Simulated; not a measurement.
# Ag5Ba2LaS6, a composed functional: a self-consistent calculation at fixed positions

Program: an electronic-structure code (development build), plane waves with its own PAW datasets. The cell is strained, with displaced atoms. It was generated, and needn't be a real material.

## Input

Lengths are in Å, energies in eV and positions fractional. Keys for the starting density, mixing and convergence are left out.

```yaml
crystal:
  lattice:
    - [-0.053795, 4.155173, 0.078644]
    - [6.851006, -2.166052, -0.236542]
    - [1.239466, -0.219748, -10.669122]
  atoms:
    - { symbol: Ag, position: [0.018032, 0.049466, 0.740505] }
    - { symbol: Ag, position: [0.99374, 0.976893, 0.23939] }
    - { symbol: Ag, position: [0.979614, 0.98101, 0.004408] }
    - { symbol: Ba, position: [0.258416, 0.506721, 0.284931] }
    - { symbol: Ba, position: [0.73143, 0.502456, 0.716839] }
    - { symbol: La, position: [0.507631, 0.991692, 0.501666] }
    - { symbol: S, position: [0.140172, 0.308074, 0.895062] }
    - { symbol: S, position: [0.845532, 0.681717, 0.093176] }
    - { symbol: S, position: [0.103729, 0.246039, 0.550221] }
    - { symbol: S, position: [0.88808, 0.733689, 0.463467] }
    - { symbol: Ag, position: [0.351519, 0.710296, 0.964303] }
    - { symbol: Ag, position: [0.632299, 0.284735, 0.042584] }
    - { symbol: S, position: [0.378545, 0.789955, 0.749769] }
    - { symbol: S, position: [0.560847, 0.15657, 0.256043] }
kpoints:
  mp_grid: { grid: [5, 3, 2], shift: [0.5, 0.5, 0.0] }
magnetization:
  spin_polarized: false
scf:
  occupations: { method: fermi_dirac }
  lower_state_search: "off"
hamiltonian:
  pseudopotentials: { kind: paw }
  xc: { exchange: { pbe: 0.69, rpw86: 0.31 }, correlation: lyp }
basis:
  ecutwfc: 420
```

## Result

- Free energy: -61651.9204 eV per cell, -4403.7086 eV per atom (its zero depends on the PAW datasets)
- Energy extrapolated to zero smearing: -61651.9204 eV per cell
- Valence electrons: 162
- k-points at the start of the run: 16
- Spin: not polarised

Electrons near each atom are the smooth valence density's integral over a sphere (radii in Å: Ag 1.40, Ba 1.40, La 1.40, S 1.32). The spheres may overlap, only waves up to 11 Å⁻¹ are summed, and the values aren't ionic charges.

| Atom | Electrons |
|---|---|
| Ag 1 | 18.22 |
| Ag 2 | 18.27 |
| Ag 3 | 18.52 |
| Ba 4 | 7.39 |
| Ba 5 | 7.46 |
| La 6 | 8.34 |
| S 7 | 5.50 |
| S 8 | 5.72 |
| S 9 | 5.58 |
| S 10 | 5.46 |
| Ag 11 | 18.28 |
| Ag 12 | 18.16 |
| S 13 | 5.57 |
| S 14 | 5.64 |

Long-wave Fourier components of the smooth valence density, as the integral over the cell of the density times exp(-iG·r), in electrons:

| h k l | d, Å | Re | Im |
|---|---|---|---|
| 0 0 1 | 10.623 | 38.1 | -0.28 |
| 0 1 0 | 6.755 | 35.8 | 0.61 |
| 0 1 1 | 6.110 | 0.26 | -0.19 |
| 0 1 -1 | 5.362 | 2.73 | 4.37 |
| 0 0 2 | 5.312 | 9.79 | -6.49 |
| 0 1 2 | 4.501 | -19.6 | 0.39 |
| 1 -1 0 | 3.992 | 23.2 | 1.17 |
| 1 0 0 | 3.946 | 22.9 | -0.71 |
| 0 1 -2 | 3.912 | 1.76 | 9.37 |
| 1 -1 -1 | 3.837 | 11.8 | -1.31 |
| 1 0 1 | 3.707 | 7.16 | 1.84 |
| 1 0 -1 | 3.691 | -6.42 | -0.31 |
| 1 -1 1 | 3.644 | -8.09 | -0.74 |
| 0 0 3 | 3.541 | 28.2 | -2.22 |

This state isn't known to be the ground state.
